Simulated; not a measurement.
# NZnLi, BLYP: a self-consistent calculation at fixed positions

Program: an electronic-structure code (development build), plane waves with its own PAW datasets. The cell is strained, with displaced atoms. It was generated, and needn't be a real material.

## Input

Lengths are in Å, energies in eV and positions fractional. Keys for the starting density, mixing and convergence are left out.

```yaml
crystal:
  lattice:
    - [0.012824, 2.426221, 2.432885]
    - [2.388379, 0.008773, 2.436936]
    - [2.362918, 2.404812, 0.034234]
  atoms:
    - { symbol: "N", position: [0.003631, 0.013675, 0.972613] }
    - { symbol: Zn, position: [0.755933, 0.747923, 0.790575] }
    - { symbol: Li, position: [0.261127, 0.320875, 0.123999] }
kpoints:
  mp_grid: { grid: [6, 6, 7], shift: [0.5, 0.5, 0.5] }
magnetization:
  spin_polarized: false
scf:
  occupations: { method: fermi_dirac }
  lower_state_search: "off"
hamiltonian:
  pseudopotentials: { kind: paw }
  xc: blyp
basis:
  ecutwfc: 420
```

## Result

- Free energy: -3919.1346 eV per cell, -1306.3782 eV per atom (its zero depends on the PAW datasets)
- Energy extrapolated to zero smearing: -3919.1346 eV per cell
- Valence electrons: 20
- k-points at the start of the run: 126
- Spin: not polarised

Electrons near each atom are the smooth valence density's integral over a sphere (radii in Å: N 1.02, Zn 1.40, Li 1.40). The spheres may overlap, only waves up to 11 Å⁻¹ are summed, and the values aren't ionic charges.

| Atom | Electrons |
|---|---|
| N 1 | 4.94 |
| Zn 2 | 11.91 |
| Li 3 | 4.16 |

Long-wave Fourier components of the smooth valence density, as the integral over the cell of the density times exp(-iG·r), in electrons:

| h k l | d, Å | Re | Im |
|---|---|---|---|
| 1 1 1 | 2.792 | 0.59 | -5.83 |
| 0 1 0 | 2.779 | 2.40 | 6.17 |
| 1 0 0 | 2.772 | 3.48 | 6.18 |
| 0 0 1 | 2.739 | 6.53 | 7.03 |
| 1 1 0 | 2.417 | -6.09 | 0.71 |
| 1 0 1 | 2.411 | -5.57 | 1.43 |
| 0 1 1 | 2.369 | -5.95 | 1.42 |
| 2 1 1 | 1.718 | 8.10 | -1.42 |
| 1 2 1 | 1.706 | 8.11 | -1.72 |
| 0 1 -1 | 1.696 | 7.14 | -0.15 |
| 1 -1 0 | 1.694 | 8.15 | 0.29 |
| 1 1 2 | 1.685 | 6.72 | -1.31 |
| 1 0 -1 | 1.679 | 7.57 | -0.10 |
| 2 2 1 | 1.466 | 2.06 | 3.32 |

This state isn't known to be the ground state.
